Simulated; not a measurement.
# Sn2Zn2P4, r2SCAN: a self-consistent calculation at fixed positions

Program: an electronic-structure code (development build), plane waves with its own PAW datasets. The cell is a known structure type with other elements put in, then strained and with its atoms displaced. It was generated, and needn't be a real material.

## Input

Lengths are in Å, energies in eV and positions fractional. Keys for the starting density, mixing and convergence are left out.

```yaml
crystal:
  lattice:
    - [-0.05263, 5.672669, 0.043873]
    - [5.664081, -0.05263, 0.167513]
    - [2.648591, 2.768864, -5.355728]
  atoms:
    - { symbol: Sn, position: [0.477566, 0.495314, 0.02694] }
    - { symbol: Sn, position: [0.231648, 0.724967, 0.532115] }
    - { symbol: Zn, position: [0.994166, 0.015365, 0.980355] }
    - { symbol: Zn, position: [0.744323, 0.229763, 0.497488] }
    - { symbol: P, position: [0.348018, 0.374832, 0.797221] }
    - { symbol: P, position: [0.601034, 0.148661, 0.231075] }
    - { symbol: P, position: [0.800812, 0.805815, 0.791199] }
    - { symbol: P, position: [0.202859, 0.646963, 0.228331] }
kpoints:
  mp_grid: { grid: [4, 4, 4], shift: [0.0, 0.0, 0.0] }
magnetization:
  spin_polarized: false
scf:
  occupations: { method: fermi_dirac }
  lower_state_search: "off"
hamiltonian:
  pseudopotentials: { kind: paw }
  xc: r2scan
basis:
  ecutwfc: 500
```

## Result

- Free energy: -21761.0053 eV per cell, -2720.1257 eV per atom (its zero depends on the PAW datasets)
- Energy extrapolated to zero smearing: -21761.0052 eV per cell
- Valence electrons: 72
- k-points at the start of the run: 36
- Spin: not polarised

Electrons near each atom are the smooth valence density's integral over a sphere (radii in Å: Sn 1.40, Zn 1.40, P 1.39). The spheres may overlap, only waves up to 11 Å⁻¹ are summed, and the values aren't ionic charges.

| Atom | Electrons |
|---|---|
| Sn 1 | 13.43 |
| Sn 2 | 12.49 |
| Zn 3 | 11.17 |
| Zn 4 | 11.05 |
| P 5 | 4.85 |
| P 6 | 4.78 |
| P 7 | 4.97 |
| P 8 | 5.19 |

Long-wave Fourier components of the smooth valence density, as its integral over the cell times exp(-iG·r), in electrons:

| h k l | d, Å | Re | Im |
|---|---|---|---|
| 0 0 1 | 5.454 | 2.99 | 1.22 |
| 0 1 0 | 5.146 | -2.67 | 0.25 |
| 1 0 0 | 5.065 | -2.55 | -2.70 |
| 1 0 1 | 4.999 | -1.68 | 3.41 |
| 0 1 1 | 4.905 | -3.85 | 0.01 |
| 1 -1 0 | 4.044 | 0.14 | 4.42 |
| 1 1 1 | 3.967 | 0.39 | -4.17 |
| 1 -1 1 | 3.297 | 35.0 | 7.61 |
| 1 1 0 | 3.291 | 33.7 | 12.4 |
| 1 -1 -1 | 3.202 | 35.0 | -4.93 |
| 0 1 -1 | 3.143 | 2.40 | -2.13 |
| 1 1 2 | 3.131 | 33.2 | -6.81 |
| 1 0 -1 | 3.083 | -1.02 | -4.53 |
| 1 0 2 | 3.039 | -1.71 | 4.92 |

This state isn't known to be the ground state.
